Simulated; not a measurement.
# Si4Fe6Li2Ag2In, r2SCAN: a self-consistent calculation at fixed positions

Program: an electronic-structure code (development build), plane waves with its own PAW datasets. The cell is a stack of two films. It was generated, and needn't be a real material.

## Input

Lengths are in Å, energies in eV and positions fractional. Keys for the starting density, mixing and convergence are left out.

```yaml
crystal:
  lattice:
    - [4.977504, -0.008479, 0.045567]
    - [-2.496096, 4.244805, -0.013704]
    - [0.105256, 0.024217, 11.300976]
  atoms:
    - { symbol: Si, position: [0.829664, 0.911402, 0.309117] }
    - { symbol: Si, position: [0.144436, 0.601826, 0.318494] }
    - { symbol: Si, position: [0.708943, 0.735177, 0.558234] }
    - { symbol: Si, position: [0.188075, 0.726841, 0.076756] }
    - { symbol: Fe, position: [0.792222, 0.851768, 0.097725] }
    - { symbol: Fe, position: [0.163303, 0.639813, 0.515915] }
    - { symbol: Li, position: [0.454908, 0.231274, 0.312884] }
    - { symbol: Fe, position: [0.17026, 0.135448, 0.502836] }
    - { symbol: Fe, position: [0.216288, 0.276027, 0.116256] }
    - { symbol: Fe, position: [0.700145, 0.297332, 0.110865] }
    - { symbol: Fe, position: [0.664382, 0.12637, 0.502508] }
    - { symbol: Ag, position: [0.090479, 0.369745, 0.771325] }
    - { symbol: Ag, position: [0.415332, 0.988209, 0.930665] }
    - { symbol: In, position: [0.377455, 0.967758, 0.693864] }
    - { symbol: Li, position: [0.761824, 0.717058, 0.854542] }
kpoints:
  mp_grid: { grid: [4, 4, 2], shift: [0.5, 0.5, 0.5] }
magnetization:
  spin_polarized: false
scf:
  occupations: { method: fermi_dirac, width: 0.0314 }
  lower_state_search: "off"
hamiltonian:
  pseudopotentials: { kind: paw }
  xc: r2scan
basis:
  ecutwfc: 500
```

## Result

- Free energy: -50689.4138 eV per cell, -3379.2943 eV per atom (its zero depends on the PAW datasets)
- Energy extrapolated to zero smearing: -50689.3805 eV per cell
- Valence electrons: 169
- k-points at the start of the run: 16
- Spin: not polarised

Electrons near each atom are the smooth valence density's integral over a sphere (radii in Å: Si 1.40, Fe 1.40, Li 1.40, Ag 1.40, In 1.40). The spheres may overlap, only waves up to 11 Å⁻¹ are summed, and the values aren't ionic charges.

| Atom | Electrons |
|---|---|
| Si 1 | 3.13 |
| Si 2 | 3.17 |
| Si 3 | 3.56 |
| Si 4 | 4.17 |
| Fe 5 | 16.04 |
| Fe 6 | 16.09 |
| Li 7 | 3.02 |
| Fe 8 | 15.93 |
| Fe 9 | 15.98 |
| Fe 10 | 15.86 |
| Fe 11 | 16.07 |
| Ag 12 | 17.98 |
| Ag 13 | 18.42 |
| In 14 | 11.71 |
| Li 15 | 2.51 |

Long-wave Fourier components of the smooth valence density, as its integral over the cell times exp(-iG·r), in electrons:

| h k l | d, Å | Re | Im |
|---|---|---|---|
| 0 0 1 | 11.300 | 2.08 | 2.83 |
| 0 0 2 | 5.650 | 35.8 | -31.8 |
| 1 -1 0 | 4.299 | -21.7 | 6.11 |
| 1 0 0 | 4.286 | 2.17 | -20.1 |
| 0 1 0 | 4.240 | 25.2 | -26.3 |
| 1 -1 1 | 4.037 | 5.05 | -26.0 |
| 1 0 1 | 4.032 | 10.6 | 14.1 |
| 1 -1 -1 | 4.000 | 18.4 | 18.8 |
| 1 0 -1 | 3.983 | -32.6 | 14.4 |
| 0 1 1 | 3.976 | -3.36 | 1.47 |
| 0 1 -1 | 3.965 | 4.93 | -4.33 |
| 0 0 3 | 3.767 | -46.5 | -29.9 |
| 1 0 2 | 3.445 | 3.20 | -4.21 |
| 1 -1 2 | 3.444 | -7.91 | -23.3 |

This state isn't known to be the ground state.
